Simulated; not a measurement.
# EuRu2Si2, LDA: a self-consistent calculation at fixed positions

Program: an electronic-structure code (development build), plane waves with its own PAW datasets. The cell is a known structure type with other elements put in, then strained and with its atoms displaced. It was generated, and needn't be a real material.

## Input

Lengths are in Å, energies in eV and positions fractional. Keys for the starting density, mixing and convergence are left out.

```yaml
crystal:
  lattice:
    - [0.005537, 4.130437, -0.017575]
    - [4.038875, 0.005537, 0.020771]
    - [1.998372, 2.088154, -4.753622]
  atoms:
    - { symbol: Eu, position: [0.990476, 0.998812, 0.993985] }
    - { symbol: Ru, position: [0.7627, 0.239357, 0.489062] }
    - { symbol: Ru, position: [0.246814, 0.721108, 0.502737] }
    - { symbol: Si, position: [0.399973, 0.377116, 0.244807] }
    - { symbol: Si, position: [0.619556, 0.615113, 0.746608] }
kpoints:
  mp_grid: { grid: [5, 5, 4], shift: [0.0, 0.5, 0.5] }
magnetization:
  spin_polarized: false
scf:
  occupations: { method: fermi_dirac }
  lower_state_search: "off"
hamiltonian:
  pseudopotentials: { kind: paw }
  xc: lda
basis:
  ecutwfc: 420
```

## Result

- Free energy: -21297.6277 eV per cell, -4259.5255 eV per atom (its zero depends on the PAW datasets)
- Energy extrapolated to zero smearing: -21297.1968 eV per cell
- Valence electrons: 57
- k-points at the start of the run: 50
- Spin: not polarised

Electrons near each atom are the smooth valence density's integral over a sphere (radii in Å: Eu 1.40, Ru 1.40, Si 1.40). The spheres may overlap, only waves up to 11 Å⁻¹ are summed, and the values aren't ionic charges.

| Atom | Electrons |
|---|---|
| Eu 1 | 14.85 |
| Ru 2 | 15.56 |
| Ru 3 | 15.57 |
| Si 4 | 4.15 |
| Si 5 | 4.11 |

Long-wave Fourier components of the smooth valence density, as the integral over the cell of the density times exp(-iG·r), in electrons:

| h k l | d, Å | Re | Im |
|---|---|---|---|
| 0 0 1 | 4.755 | -12.8 | -0.17 |
| 1 0 1 | 3.800 | 9.02 | 1.22 |
| 1 0 0 | 3.777 | 9.85 | 0.84 |
| 0 1 0 | 3.731 | 7.50 | -0.15 |
| 0 1 1 | 3.704 | 9.30 | 0.44 |
| 1 1 1 | 2.892 | -7.34 | -1.32 |
| 1 -1 0 | 2.884 | -7.24 | 3.20 |
| 1 0 2 | 2.525 | 8.32 | 1.06 |
| 0 1 -1 | 2.506 | 10.4 | -0.09 |
| 1 0 -1 | 2.504 | 7.23 | 0.19 |
| 0 1 2 | 2.481 | 9.09 | 0.79 |
| 1 -1 1 | 2.480 | 23.4 | -1.31 |
| 1 1 0 | 2.472 | 23.5 | 2.01 |
| 1 1 2 | 2.469 | 23.1 | 3.40 |

This state isn't known to be the ground state. Spin polarisation was switched off, and a magnetic state may lie much lower.
